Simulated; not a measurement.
# Pt2Cu2As2Rh4, a composed functional: a self-consistent calculation at fixed positions

Program: an electronic-structure code (development build), plane waves with its own PAW datasets. The cell is a slab in vacuum. It was generated, and needn't be a real material.

## Input

Lengths are in Å, energies in eV and positions fractional. Keys for the starting density, mixing and convergence are left out.

```yaml
crystal:
  lattice:
    - [5.532432, 0.0, 0.0]
    - [0.039031, 3.466401, 0.0]
    - [0.0, 0.0, 16.635001]
  atoms:
    - { symbol: Pt, position: [0.732601, 0.052042, 0.158038] }
    - { symbol: Pt, position: [0.275968, 0.511775, 0.278107] }
    - { symbol: Cu, position: [0.793424, 0.013506, 0.408021] }
    - { symbol: Cu, position: [0.234054, 0.578991, 0.03924] }
    - { symbol: As, position: [0.1411, 0.016189, 0.200951] }
    - { symbol: As, position: [0.641073, 0.538412, 0.243449] }
    - { symbol: Rh, position: [0.383264, 0.031958, 0.360257] }
    - { symbol: Rh, position: [0.863476, 0.537919, 0.066706] }
    - { symbol: Rh, position: [0.346487, 0.080423, 0.100532] }
    - { symbol: Rh, position: [0.872102, 0.547277, 0.332694] }
kpoints:
  mp_grid: { grid: [3, 5, 1], shift: [0.5, 0.5, 0.0] }
magnetization:
  spin_polarized: false
scf:
  occupations: { method: gaussian, width: 0.038 }
  lower_state_search: "off"
hamiltonian:
  pseudopotentials: { kind: paw }
  xc: { exchange: r2scan, correlation: pbe }
basis:
  ecutwfc: 500
```

## Result

- Free energy: -73702.5432 eV per cell, -7370.2543 eV per atom (its zero depends on the PAW datasets)
- Energy extrapolated to zero smearing: -73702.5388 eV per cell
- Valence electrons: 172
- k-points at the start of the run: 8
- Spin: not polarised

Electrons near each atom are the smooth valence density's integral over a sphere (radii in Å: Pt 1.40, Cu 1.40, As 1.40, Rh 1.40). The spheres may overlap, only waves up to 11 Å⁻¹ are summed, and the values aren't ionic charges.

| Atom | Electrons |
|---|---|
| Pt 1 | 17.82 |
| Pt 2 | 18.25 |
| Cu 3 | 19.02 |
| Cu 4 | 19.63 |
| As 5 | 15.39 |
| As 6 | 16.02 |
| Rh 7 | 16.62 |
| Rh 8 | 16.53 |
| Rh 9 | 17.28 |
| Rh 10 | 17.24 |

Long-wave Fourier components of the smooth valence density, as its integral over the cell times exp(-iG·r), in electrons:

| h k l | d, Å | Re | Im |
|---|---|---|---|
| 0 0 1 | 16.635 | 23.9 | -120 |
| 0 0 2 | 8.318 | -20.1 | -8.39 |
| 0 0 3 | 5.545 | 23.6 | -32.2 |
| 1 0 0 | 5.532 | 2.78 | -0.64 |
| 1 0 1 | 5.249 | 5.70 | -19.1 |
| 1 0 -1 | 5.249 | 1.09 | -22.7 |
| 1 0 2 | 4.606 | -3.87 | -3.27 |
| 1 0 -2 | 4.606 | 20.4 | -1.20 |
| 0 0 4 | 4.159 | -16.3 | -24.4 |
| 1 0 3 | 3.916 | 12.0 | -20.8 |
| 1 0 -3 | 3.916 | -6.55 | -8.30 |
| 0 1 0 | 3.466 | 0.61 | 2.66 |
| 0 1 1 | 3.393 | -19.3 | 0.29 |
| 0 1 -1 | 3.393 | -17.7 | 6.46 |

This state isn't known to be the ground state.
